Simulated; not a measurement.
# Nb4Se8GaS, a composed functional: a self-consistent calculation at fixed positions

Program: an electronic-structure code (development build), plane waves with its own PAW datasets. The cell is a crystal's, with a point defect. It was generated, and needn't be a real material.

## Input

Lengths are in Å, energies in eV and positions fractional. Keys for the starting density, mixing and convergence are left out.

```yaml
crystal:
  lattice:
    - [0.125109, 5.299014, 5.251828]
    - [5.283821, 0.082018, 5.294918]
    - [5.24701, 5.305295, 0.118828]
  atoms:
    - { symbol: Nb, position: [0.392202, 0.410925, 0.399596] }
    - { symbol: Nb, position: [0.801742, 0.399483, 0.395321] }
    - { symbol: Nb, position: [0.417126, 0.40261, 0.786204] }
    - { symbol: Nb, position: [0.406461, 0.796797, 0.402393] }
    - { symbol: Se, position: [0.636582, 0.631823, 0.620166] }
    - { symbol: Se, position: [0.090831, 0.616253, 0.629734] }
    - { symbol: Se, position: [0.632006, 0.621421, 0.10305] }
    - { symbol: Se, position: [0.637043, 0.077158, 0.657185] }
    - { symbol: Se, position: [0.146225, 0.141798, 0.135697] }
    - { symbol: Se, position: [0.594996, 0.135255, 0.128981] }
    - { symbol: Se, position: [0.140255, 0.134713, 0.609517] }
    - { symbol: Se, position: [0.13248, 0.608811, 0.112913] }
    - { symbol: Ga, position: [0.00159, 0.993158, 0.996167] }
    - { symbol: S, position: [0.073496, 0.801368, 0.822164] }
kpoints:
  mp_grid: { grid: [3, 3, 3], shift: [0.0, 0.0, 0.0] }
magnetization:
  spin_polarized: false
scf:
  occupations: { method: fermi_dirac }
  lower_state_search: "off"
hamiltonian:
  pseudopotentials: { kind: paw }
  xc: { exchange: { b88: 0.7, rpw86: 0.3 }, correlation: pbesol }
basis:
  ecutwfc: 420
```

## Result

- Free energy: -66995.0824 eV per cell, -4785.3630 eV per atom (its zero depends on the PAW datasets)
- Energy extrapolated to zero smearing: -66994.9366 eV per cell
- Valence electrons: 199
- k-points at the start of the run: 14
- Spin: not polarised

Electrons near each atom are the smooth valence density's integral over a sphere (radii in Å: Nb 1.40, Se 1.40, Ga 1.40, S 1.32). The spheres may overlap, only waves up to 11 Å⁻¹ are summed, and the values aren't ionic charges.

| Atom | Electrons |
|---|---|
| Nb 1 | 11.57 |
| Nb 2 | 11.53 |
| Nb 3 | 11.63 |
| Nb 4 | 11.54 |
| Se 5 | 15.46 |
| Se 6 | 15.40 |
| Se 7 | 15.37 |
| Se 8 | 15.15 |
| Se 9 | 15.07 |
| Se 10 | 15.10 |
| Se 11 | 15.26 |
| Se 12 | 15.51 |
| Ga 13 | 12.62 |
| S 14 | 6.04 |

Long-wave Fourier components of the smooth valence density, as its integral over the cell times exp(-iG·r), in electrons:

| h k l | d, Å | Re | Im |
|---|---|---|---|
| 1 1 1 | 6.160 | -12.5 | 15.1 |
| 0 1 0 | 6.033 | -11.7 | -3.22 |
| 0 0 1 | 5.975 | -7.68 | -1.84 |
| 1 0 0 | 5.966 | -8.31 | -10.4 |
| 1 0 1 | 5.260 | 14.7 | 3.15 |
| 1 1 0 | 5.212 | 11.6 | 2.49 |
| 0 1 1 | 5.200 | 11.8 | 3.68 |
| 1 2 1 | 3.740 | 11.4 | 5.38 |
| 1 1 2 | 3.729 | 10.4 | 6.43 |
| 2 1 1 | 3.729 | 16.1 | -0.63 |
| 0 1 -1 | 3.676 | 19.0 | -3.42 |
| 1 -1 0 | 3.668 | 14.4 | -3.83 |
| 1 0 -1 | 3.626 | 14.7 | -5.00 |
| 2 1 2 | 3.202 | 22.5 | 21.7 |

This state isn't known to be the ground state.
